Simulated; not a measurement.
# Ag4Lu, r2SCAN: a self-consistent calculation at fixed positions

Program: an electronic-structure code (development build), plane waves with its own PAW datasets. The cell is strained, with displaced atoms. It was generated, and needn't be a real material.

## Input

Lengths are in Å, energies in eV and positions fractional. Keys for the starting density, mixing and convergence are left out.

```yaml
crystal:
  lattice:
    - [-0.022817, -0.014378, 4.007283]
    - [3.330637, -3.423819, 1.996874]
    - [3.486909, 3.557275, -2.033472]
  atoms:
    - { symbol: Ag, position: [0.390951, 0.800295, 0.607571] }
    - { symbol: Ag, position: [0.209777, 0.395665, 0.782651] }
    - { symbol: Ag, position: [0.60095, 0.214223, 0.40775] }
    - { symbol: Ag, position: [0.81324, 0.616997, 0.196589] }
    - { symbol: Lu, position: [0.029036, 0.98092, 0.000592] }
kpoints:
  mp_grid: { grid: [5, 4, 4], shift: [0.5, 0.0, 0.0] }
magnetization:
  spin_polarized: false
scf:
  occupations: { method: cold, width: 0.0162 }
  lower_state_search: "off"
hamiltonian:
  pseudopotentials: { kind: paw }
  xc: r2scan
basis:
  ecutwfc: 500
```

## Result

- Free energy: -45160.2878 eV per cell, -9032.0576 eV per atom (its zero depends on the PAW datasets)
- Energy extrapolated to zero smearing: -45160.2878 eV per cell
- Valence electrons: 101
- k-points at the start of the run: 42
- Spin: not polarised

Electrons near each atom are the smooth valence density's integral over a sphere (radii in Å: Ag 1.40, Lu 1.40). The spheres may overlap, only waves up to 11 Å⁻¹ are summed, and the values aren't ionic charges.

| Atom | Electrons |
|---|---|
| Ag 1 | 18.15 |
| Ag 2 | 18.13 |
| Ag 3 | 18.12 |
| Ag 4 | 18.14 |
| Lu 5 | 22.86 |

Long-wave Fourier components of the smooth valence density, as its integral over the cell times exp(-iG·r), in electrons:

| h k l | d, Å | Re | Im |
|---|---|---|---|
| 0 0 1 | 4.967 | 3.71 | 1.75 |
| 0 1 0 | 4.778 | 4.85 | 3.10 |
| 1 1 -1 | 3.483 | 2.33 | -3.11 |
| 0 1 -1 | 3.481 | 5.33 | 4.74 |
| 1 0 -1 | 3.470 | 3.10 | 0.43 |
| 1 0 0 | 3.463 | 5.02 | -4.56 |
| 1 1 0 | 3.438 | 5.41 | 1.30 |
| 0 1 1 | 3.407 | 8.11 | 4.45 |
| 1 1 -2 | 2.490 | 57.4 | -4.37 |
| 0 0 2 | 2.483 | 3.59 | -3.13 |
| 1 0 -2 | 2.471 | 6.14 | 1.54 |
| 1 0 1 | 2.463 | 57.3 | -3.42 |
| 1 1 1 | 2.441 | 4.53 | -0.61 |
| 1 2 -1 | 2.429 | 7.78 | -0.67 |

This state isn't known to be the ground state.
